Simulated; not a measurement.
# CrScO2, a composed functional +U: a self-consistent calculation at fixed positions

Program: an electronic-structure code (development build), plane waves with its own PAW datasets. The cell is a known structure type with other elements put in, at an estimated volume. It was generated, and needn't be a real material.

## Input

Lengths are in Å, energies in eV and positions fractional. Keys for the starting density, mixing and convergence are left out.

```yaml
crystal:
  lattice:
    - [3.007652, 0.0, 0.0]
    - [-1.503826, 2.604707, 0.0]
    - [0.0, -1.736468, 5.152082]
  atoms:
    - { symbol: Cr, position: [0.5, 0.0, 0.5] }
    - { symbol: Sc, position: [0.0, 0.0, 0.0] }
    - { symbol: O, position: [0.262, 0.524, 0.786] }
    - { symbol: O, position: [0.738, 0.476, 0.214] }
kpoints:
  mp_grid: { grid: [7, 7, 4], shift: [0.0, 0.5, 0.5] }
magnetization:
  spin_polarized: false
scf:
  occupations: { method: fermi_dirac, width: 0.0108 }
  lower_state_search: "off"
hamiltonian:
  pseudopotentials: { kind: paw }
  xc: { exchange: r2scan, correlation: pbesol }
  hubbard:
    projectors: all-electron-ortho-atomic
    sites: [{ species: Cr, l: d, u_eff: 2.47 }]
basis:
  ecutwfc: 500
```

## Result

- Free energy: -6671.4734 eV per cell, -1667.8684 eV per atom (its zero depends on the PAW datasets)
- Energy extrapolated to zero smearing: -6671.4725 eV per cell
- Valence electrons: 37
- k-points at the start of the run: 56
- Spin: not polarised

Electrons near each atom are the smooth valence density's integral over a sphere (radii in Å: Cr 1.40, Sc 1.40, O 0.95). The spheres may overlap, only waves up to 11 Å⁻¹ are summed, and the values aren't ionic charges.

| Atom | Electrons |
|---|---|
| Cr 1 | 13.27 |
| Sc 2 | 10.50 |
| O 3 | 5.86 |
| O 4 | 5.86 |

Eigenvalues of the Hubbard occupation matrices (for one spin):

- Cr 1 3d: 0.09 0.09 0.74 0.81 0.82

Long-wave Fourier components of the smooth valence density, as its integral over the cell times exp(-iG·r), in electrons:

| h k l | d, Å | Re | Im |
|---|---|---|---|
| 0 0 1 | 5.152 | -0.81 | 0.00 |
| 0 0 2 | 2.576 | 6.87 | 0.00 |
| 0 1 -1 | 2.568 | -3.56 | 0.00 |
| 1 0 0 | 2.568 | -3.57 | 0.00 |
| 1 -1 0 | 2.568 | -3.57 | 0.00 |
| 0 1 0 | 2.468 | 5.77 | 0.00 |
| 1 0 -1 | 2.468 | 5.77 | 0.00 |
| 1 -1 1 | 2.468 | 5.77 | 0.00 |
| 0 1 -2 | 2.160 | 18.2 | 0.00 |
| 1 0 1 | 2.160 | 18.2 | 0.00 |
| 1 -1 -1 | 2.160 | 18.2 | 0.00 |
| 0 1 1 | 1.992 | -5.03 | 0.00 |
| 1 0 -2 | 1.992 | -5.00 | 0.00 |
| 1 -1 2 | 1.992 | -5.00 | 0.00 |

A later search on this cell and these settings reached a state 14 meV per atom lower, so the state above isn't the ground state.
